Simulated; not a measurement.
# B3P2Fe10, a composed functional: a self-consistent calculation at fixed positions

Program: an electronic-structure code (development build), plane waves with its own PAW datasets. The cell is a crystal's, with a point defect. It was generated, and needn't be a real material.

## Input

Lengths are in Å, energies in eV and positions fractional. Keys for the starting density, mixing and convergence are left out.

```yaml
crystal:
  lattice:
    - [0.05464, 5.409274, -0.046912]
    - [5.535028, 0.05464, -0.063593]
    - [2.854761, 2.776165, -4.953284]
  atoms:
    - { symbol: B, position: [0.390097, 0.154336, 0.980602] }
    - { symbol: B, position: [0.122406, 0.635713, 0.994125] }
    - { symbol: B, position: [0.625621, 0.879595, 0.990949] }
    - { symbol: P, position: [0.256864, 0.253641, 0.505239] }
    - { symbol: P, position: [0.733383, 0.750464, 0.522238] }
    - { symbol: Fe, position: [0.002702, 0.006805, 0.990393] }
    - { symbol: Fe, position: [0.504541, 0.498946, 0.983555] }
    - { symbol: Fe, position: [0.825327, 0.297508, 0.721577] }
    - { symbol: Fe, position: [0.317287, 0.480212, 0.707086] }
    - { symbol: Fe, position: [0.48117, 0.959701, 0.718865] }
    - { symbol: Fe, position: [0.959734, 0.797622, 0.738628] }
    - { symbol: Fe, position: [0.689724, 0.53273, 0.273873] }
    - { symbol: Fe, position: [0.185327, 0.67686, 0.290489] }
    - { symbol: Fe, position: [0.041847, 0.204641, 0.253318] }
    - { symbol: Fe, position: [0.513891, 0.016506, 0.292173] }
kpoints:
  mp_grid: { grid: [4, 4, 4], shift: [0.0, 0.5, 0.0] }
magnetization:
  spin_polarized: false
scf:
  occupations: { method: fermi_dirac }
  lower_state_search: "off"
hamiltonian:
  pseudopotentials: { kind: paw }
  xc: { exchange: { rpw86: 0.67, b88: 0.33 }, correlation: pbe }
total_charge: -2
basis:
  ecutwfc: 420
```

## Result

- Free energy: -46966.7745 eV per cell, -3131.1183 eV per atom (its zero depends on the PAW datasets)
- Energy extrapolated to zero smearing: -46966.4058 eV per cell
- Valence electrons: 181
- k-points at the start of the run: 32
- Spin: not polarised

Electrons near each atom are the smooth valence density's integral over a sphere (radii in Å: B 1.15, P 1.39, Fe 1.40). The spheres may overlap, only waves up to 11 Å⁻¹ are summed, and the values aren't ionic charges.

| Atom | Electrons |
|---|---|
| B 1 | 3.42 |
| B 2 | 3.36 |
| B 3 | 3.43 |
| P 4 | 5.78 |
| P 5 | 5.82 |
| Fe 6 | 16.72 |
| Fe 7 | 16.90 |
| Fe 8 | 16.64 |
| Fe 9 | 16.64 |
| Fe 10 | 16.82 |
| Fe 11 | 16.57 |
| Fe 12 | 16.46 |
| Fe 13 | 16.50 |
| Fe 14 | 16.40 |
| Fe 15 | 16.39 |

Long-wave Fourier components of the smooth valence density, as its integral over the cell times exp(-iG·r), in electrons:

| h k l | d, Å | Re | Im |
|---|---|---|---|
| 0 0 1 | 4.896 | 8.42 | 3.44 |
| 0 1 1 | 4.866 | 0.82 | 0.74 |
| 0 1 0 | 4.770 | -1.08 | 2.93 |
| 1 0 1 | 4.769 | -0.32 | 0.59 |
| 1 0 0 | 4.700 | -1.92 | -1.92 |
| 1 1 1 | 3.906 | 3.08 | 3.44 |
| 1 -1 0 | 3.830 | 5.38 | 4.75 |
| 1 1 2 | 3.098 | 17.6 | 6.20 |
| 1 -1 -1 | 3.022 | 27.6 | -3.46 |
| 1 1 0 | 3.011 | 16.6 | -0.76 |
| 1 -1 1 | 3.011 | 22.7 | -0.26 |
| 0 1 2 | 2.841 | -3.67 | 0.64 |
| 1 0 2 | 2.816 | -3.14 | -3.87 |
| 0 1 -1 | 2.783 | 3.39 | -2.50 |

This state isn't known to be the ground state.
